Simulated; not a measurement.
# Rh4Sb4Se4, r2SCAN: a self-consistent calculation at fixed positions

Program: an electronic-structure code (development build), plane waves with its own PAW datasets. The cell is a known structure type with other elements put in, then strained and with its atoms displaced. It was generated, and needn't be a real material.

## Input

Lengths are in Å, energies in eV and positions fractional. Keys for the starting density, mixing and convergence are left out.

```yaml
crystal:
  lattice:
    - [6.319782, -0.173077, 0.094436]
    - [-0.173077, 6.439602, 0.011874]
    - [0.094436, 0.011874, 6.48764]
  atoms:
    - { symbol: Rh, position: [0.998263, 0.017088, 0.997485] }
    - { symbol: Rh, position: [0.501709, 0.965576, 0.491449] }
    - { symbol: Rh, position: [0.523058, 0.504135, 0.050122] }
    - { symbol: Rh, position: [0.995347, 0.514547, 0.556068] }
    - { symbol: Sb, position: [0.616414, 0.619937, 0.604664] }
    - { symbol: Sb, position: [0.926209, 0.398503, 0.168751] }
    - { symbol: Sb, position: [0.093769, 0.86165, 0.386346] }
    - { symbol: Sb, position: [0.407103, 0.160409, 0.888604] }
    - { symbol: Se, position: [0.341884, 0.381083, 0.415842] }
    - { symbol: Se, position: [0.116628, 0.602952, 0.891604] }
    - { symbol: Se, position: [0.829413, 0.104526, 0.611756] }
    - { symbol: Se, position: [0.622097, 0.853792, 0.092487] }
kpoints:
  mp_grid: { grid: [3, 3, 3], shift: [0.5, 0.0, 0.0] }
magnetization:
  spin_polarized: false
scf:
  occupations: { method: fermi_dirac }
  lower_state_search: "off"
hamiltonian:
  pseudopotentials: { kind: paw }
  xc: r2scan
basis:
  ecutwfc: 500
```

## Result

- Free energy: -73573.5044 eV per cell, -6131.1254 eV per atom (its zero depends on the PAW datasets)
- Energy extrapolated to zero smearing: -73573.4585 eV per cell
- Valence electrons: 192
- k-points at the start of the run: 14
- Spin: not polarised

Electrons near each atom are the smooth valence density's integral over a sphere (radii in Å: Rh 1.40, Sb 1.40, Se 1.40). The spheres may overlap, only waves up to 11 Å⁻¹ are summed, and the values aren't ionic charges.

| Atom | Electrons |
|---|---|
| Rh 1 | 16.07 |
| Rh 2 | 16.29 |
| Rh 3 | 16.31 |
| Rh 4 | 16.51 |
| Sb 5 | 13.16 |
| Sb 6 | 13.12 |
| Sb 7 | 13.08 |
| Sb 8 | 13.03 |
| Se 9 | 15.06 |
| Se 10 | 15.15 |
| Se 11 | 15.08 |
| Se 12 | 15.12 |

Long-wave Fourier components of the smooth valence density, as its integral over the cell times exp(-iG·r), in electrons:

| h k l | d, Å | Re | Im |
|---|---|---|---|
| 0 0 1 | 6.485 | -3.76 | -0.35 |
| 0 1 0 | 6.432 | -6.80 | 5.09 |
| 1 0 0 | 6.311 | 1.41 | 4.02 |
| 1 -1 0 | 4.632 | 1.03 | 11.3 |
| 1 0 1 | 4.591 | -2.35 | 1.90 |
| 0 1 1 | 4.578 | 2.61 | 1.58 |
| 0 1 -1 | 4.556 | -2.37 | -1.68 |
| 1 0 -1 | 4.457 | 2.22 | -3.03 |
| 1 1 0 | 4.387 | -9.11 | 9.80 |
| 1 -1 1 | 3.803 | 18.6 | -10.2 |
| 1 -1 -1 | 3.737 | 15.8 | 6.81 |
| 1 1 1 | 3.675 | 2.37 | -4.81 |
| 1 1 -1 | 3.594 | 20.5 | -1.42 |
| 0 0 2 | 3.243 | 55.5 | -11.7 |

This state isn't known to be the ground state.
